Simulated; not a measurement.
# Fe4Hg4Nb4, PBE: a self-consistent calculation at fixed positions

Program: an electronic-structure code (development build), plane waves with its own PAW datasets. The cell is a known structure type with other elements put in, at an estimated volume. It was generated, and needn't be a real material.

## Input

Lengths are in Å, energies in eV and positions fractional. Keys for the starting density, mixing and convergence are left out.

```yaml
crystal:
  lattice:
    - [3.97863845, 3.97863845, 0.0]
    - [3.97863845, -3.97863845, 0.0]
    - [0.0, 0.0, 6.37226371]
  atoms:
    - { symbol: Fe, position: [0.0, 0.0, 0.0] }
    - { symbol: Fe, position: [0.5, 0.5, 0.0] }
    - { symbol: Fe, position: [0.0, 0.5, 0.0] }
    - { symbol: Fe, position: [0.5, 0.0, 0.0] }
    - { symbol: Hg, position: [0.25, 0.75, 0.746] }
    - { symbol: Hg, position: [0.75, 0.25, 0.746] }
    - { symbol: Hg, position: [0.25, 0.25, 0.254] }
    - { symbol: Hg, position: [0.75, 0.75, 0.254] }
    - { symbol: Nb, position: [0.25, 0.75, 0.3293] }
    - { symbol: Nb, position: [0.75, 0.25, 0.3293] }
    - { symbol: Nb, position: [0.25, 0.25, 0.6707] }
    - { symbol: Nb, position: [0.75, 0.75, 0.6707] }
kpoints:
  mp_grid: { grid: [3, 3, 3], shift: [0.0, 0.0, 0.0] }
magnetization:
  spin_polarized: false
scf:
  occupations: { method: fermi_dirac }
hamiltonian:
  pseudopotentials: { kind: paw }
  xc: pbe
basis:
  ecutwfc: 420
```

## Result

- Free energy: -91377.4305 eV per cell, -7614.7859 eV per atom (its zero depends on the PAW datasets)
- Energy extrapolated to zero smearing: -91377.1725 eV per cell
- Valence electrons: 196
- k-points at the start of the run: 6
- Spin: not polarised

Electrons near each atom are the smooth valence density's integral over a sphere (radii in Å: Fe 1.40, Hg 1.40, Nb 1.40). The spheres may overlap, only waves up to 11 Å⁻¹ are summed, and the values aren't ionic charges.

| Atom | Electrons |
|---|---|
| Fe 1 | 15.83 |
| Fe 2 | 15.83 |
| Fe 3 | 15.83 |
| Fe 4 | 15.83 |
| Hg 5 | 19.08 |
| Hg 6 | 19.08 |
| Hg 7 | 19.08 |
| Hg 8 | 19.08 |
| Nb 9 | 11.17 |
| Nb 10 | 11.17 |
| Nb 11 | 11.17 |
| Nb 12 | 11.17 |

Long-wave Fourier components of the smooth valence density, as its integral over the cell times exp(-iG·r), in electrons:

| h k l | d, Å | Re | Im |
|---|---|---|---|
| 0 0 1 | 6.372 | 36.1 | 0.00 |
| 1 1 1 | 3.375 | 0.00 | 27.8 |
| 1 1 -1 | 3.375 | 0.00 | -27.8 |
| 1 -1 1 | 3.375 | 0.00 | -27.8 |
| 1 -1 -1 | 3.375 | 0.00 | 27.8 |
| 0 0 2 | 3.186 | -20.5 | 0.00 |
| 0 2 0 | 2.813 | -27.8 | 0.00 |
| 2 0 0 | 2.813 | -27.8 | 0.00 |
| 0 2 1 | 2.574 | 53.1 | 0.00 |
| 0 2 -1 | 2.574 | 53.1 | 0.00 |
| 2 0 1 | 2.574 | 53.1 | 0.00 |
| 2 0 -1 | 2.574 | 53.1 | 0.00 |
| 1 1 2 | 2.487 | 0.00 | 15.4 |
| 1 1 -2 | 2.487 | 0.00 | -15.4 |

This state isn't known to be the ground state.
